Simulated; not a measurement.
# Se4Rh6Ge4, r2SCAN: a self-consistent calculation at fixed positions

Program: an electronic-structure code (development build), plane waves with its own PAW datasets. The cell is a crystal's, with a point defect. It was generated, and needn't be a real material.

## Input

Lengths are in Å, energies in eV and positions fractional. Keys for the starting density, mixing and convergence are left out.

```yaml
crystal:
  lattice:
    - [5.279581, 3.831897, -0.009408]
    - [5.274564, -3.825019, -0.001563]
    - [-0.056028, -3.822843, -5.524861]
  atoms:
    - { symbol: Se, position: [0.499647, 0.730344, 0.181933] }
    - { symbol: Se, position: [0.051077, 0.687878, 0.804654] }
    - { symbol: Se, position: [0.490795, 0.246306, 0.80947] }
    - { symbol: Se, position: [0.916727, 0.320336, 0.177142] }
    - { symbol: Rh, position: [0.00546, 0.011, 0.49968], spin: 1.0 }
    - { symbol: Rh, position: [0.515839, 0.509313, 0.498002], spin: 1.0 }
    - { symbol: Ge, position: [0.528874, 0.211803, 0.304142] }
    - { symbol: Ge, position: [0.48051, 0.777631, 0.684645] }
    - { symbol: Rh, position: [0.228406, 0.022479, 0.215999], spin: 1.0 }
    - { symbol: Ge, position: [0.773896, 0.979662, 0.782098] }
    - { symbol: Rh, position: [0.997517, 0.250064, 0.731631], spin: 1.0 }
    - { symbol: Ge, position: [0.020121, 0.754753, 0.269666] }
    - { symbol: Rh, position: [0.774378, 0.732028, 0.498094], spin: 1.0 }
    - { symbol: Rh, position: [0.226534, 0.282094, 0.499522], spin: 1.0 }
kpoints:
  mp_grid: { grid: [4, 4, 3], shift: [0.5, 0.5, 0.0] }
magnetization:
  spin_polarized: true
scf:
  occupations: { method: fermi_dirac }
hamiltonian:
  pseudopotentials: { kind: paw }
  xc: r2scan
basis:
  ecutwfc: 500
```

## Result

- Free energy: -77609.9041 eV per cell, -5543.5646 eV per atom (its zero depends on the PAW datasets)
- Energy extrapolated to zero smearing: -77609.7484 eV per cell
- Valence electrons: 222
- k-points at the start of the run: 24
- Spin: collinear, with every site's spin moment under 0.01 μB

Electrons near each atom are the smooth valence density's integral over a sphere (radii in Å: Se 1.40, Rh 1.40, Ge 1.40). The spheres may overlap, only waves up to 11 Å⁻¹ are summed, and the values aren't ionic charges.

| Atom | Electrons |
|---|---|
| Se 1 | 15.87 |
| Se 2 | 16.03 |
| Se 3 | 15.83 |
| Se 4 | 15.85 |
| Rh 5 | 17.06 |
| Rh 6 | 17.08 |
| Ge 7 | 12.99 |
| Ge 8 | 13.05 |
| Rh 9 | 16.84 |
| Ge 10 | 13.71 |
| Rh 11 | 16.34 |
| Ge 12 | 13.02 |
| Rh 13 | 17.12 |
| Rh 14 | 17.03 |

Long-wave Fourier components of the smooth valence density, as its integral over the cell times exp(-iG·r), in electrons:

| h k l | d, Å | Re | Im |
|---|---|---|---|
| 0 0 1 | 5.529 | -43.4 | 0.24 |
| 0 1 0 | 5.419 | 14.6 | -2.51 |
| 1 0 -1 | 5.417 | 13.9 | -4.31 |
| 1 0 0 | 5.401 | 8.29 | -0.32 |
| 0 1 1 | 5.388 | 6.35 | -2.44 |
| 1 1 0 | 5.277 | 1.51 | -7.26 |
| 1 1 -1 | 3.834 | 25.8 | 5.72 |
| 1 -1 -1 | 3.828 | -25.1 | -3.69 |
| 1 1 1 | 3.801 | -23.9 | -4.54 |
| 0 1 -1 | 3.177 | 0.37 | -1.00 |
| 1 0 -2 | 3.173 | -0.84 | 1.51 |
| 1 0 1 | 3.164 | -9.08 | 2.63 |
| 0 1 2 | 3.158 | -10.8 | 3.13 |
| 1 -1 0 | 3.151 | 26.5 | -0.85 |

This state isn't known to be the ground state.
